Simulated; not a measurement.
# BaO3Nb, LDA: a self-consistent calculation at fixed positions

Program: an electronic-structure code (development build), plane waves with its own PAW datasets. The cell is a known structure type with other elements put in, at an estimated volume. It was generated, and needn't be a real material.

## Input

Lengths are in Å, energies in eV and positions fractional. Keys for the starting density, mixing and convergence are left out.

```yaml
crystal:
  lattice:
    - [4.02554911, 0.0, 0.0]
    - [0.0, 4.02554911, 0.0]
    - [0.0, 0.0, 4.02554911]
  atoms:
    - { symbol: Ba, position: [0.0, 0.0, 0.0] }
    - { symbol: O, position: [0.5, 0.5, 0.0] }
    - { symbol: O, position: [0.0, 0.5, 0.5] }
    - { symbol: O, position: [0.5, 0.0, 0.5] }
    - { symbol: Nb, position: [0.5, 0.5, 0.5] }
kpoints:
  mp_grid: { grid: [5, 5, 5], shift: [0.5, 0.5, 0.5] }
magnetization:
  spin_polarized: false
scf:
  occupations: { method: fermi_dirac }
  lower_state_search: "off"
hamiltonian:
  pseudopotentials: { kind: paw }
  xc: lda
basis:
  ecutwfc: 420
```

## Result

- Free energy: -11895.5973 eV per cell, -2379.1195 eV per atom (its zero depends on the PAW datasets)
- Energy extrapolated to zero smearing: -11895.5880 eV per cell
- Valence electrons: 41
- k-points at the start of the run: 10
- Spin: not polarised

Electrons near each atom are the smooth valence density's integral over a sphere (radii in Å: Ba 1.40, O 0.95, Nb 1.40). The spheres may overlap, only waves up to 11 Å⁻¹ are summed, and the values aren't ionic charges.

| Atom | Electrons |
|---|---|
| Ba 1 | 7.45 |
| O 2 | 5.74 |
| O 3 | 5.74 |
| O 4 | 5.74 |
| Nb 5 | 12.13 |

Long-wave Fourier components of the smooth valence density, as its integral over the cell times exp(-iG·r), in electrons:

| h k l | d, Å | Re | Im |
|---|---|---|---|
| 0 0 1 | 4.026 | -8.55 | 0.00 |
| 0 1 0 | 4.026 | -8.55 | 0.00 |
| 1 0 0 | 4.026 | -8.55 | 0.00 |
| 0 1 1 | 2.846 | 5.09 | 0.00 |
| 0 1 -1 | 2.846 | 5.09 | 0.00 |
| 1 0 1 | 2.846 | 5.09 | 0.00 |
| 1 0 -1 | 2.846 | 5.09 | 0.00 |
| 1 1 0 | 2.846 | 5.09 | 0.00 |
| 1 -1 0 | 2.846 | 5.09 | 0.00 |
| 1 1 1 | 2.324 | 7.89 | 0.00 |
| 1 1 -1 | 2.324 | 7.89 | 0.00 |
| 1 -1 1 | 2.324 | 7.89 | 0.00 |
| 1 -1 -1 | 2.324 | 7.89 | 0.00 |
| 0 0 2 | 2.013 | 13.9 | 0.00 |

This state isn't known to be the ground state.
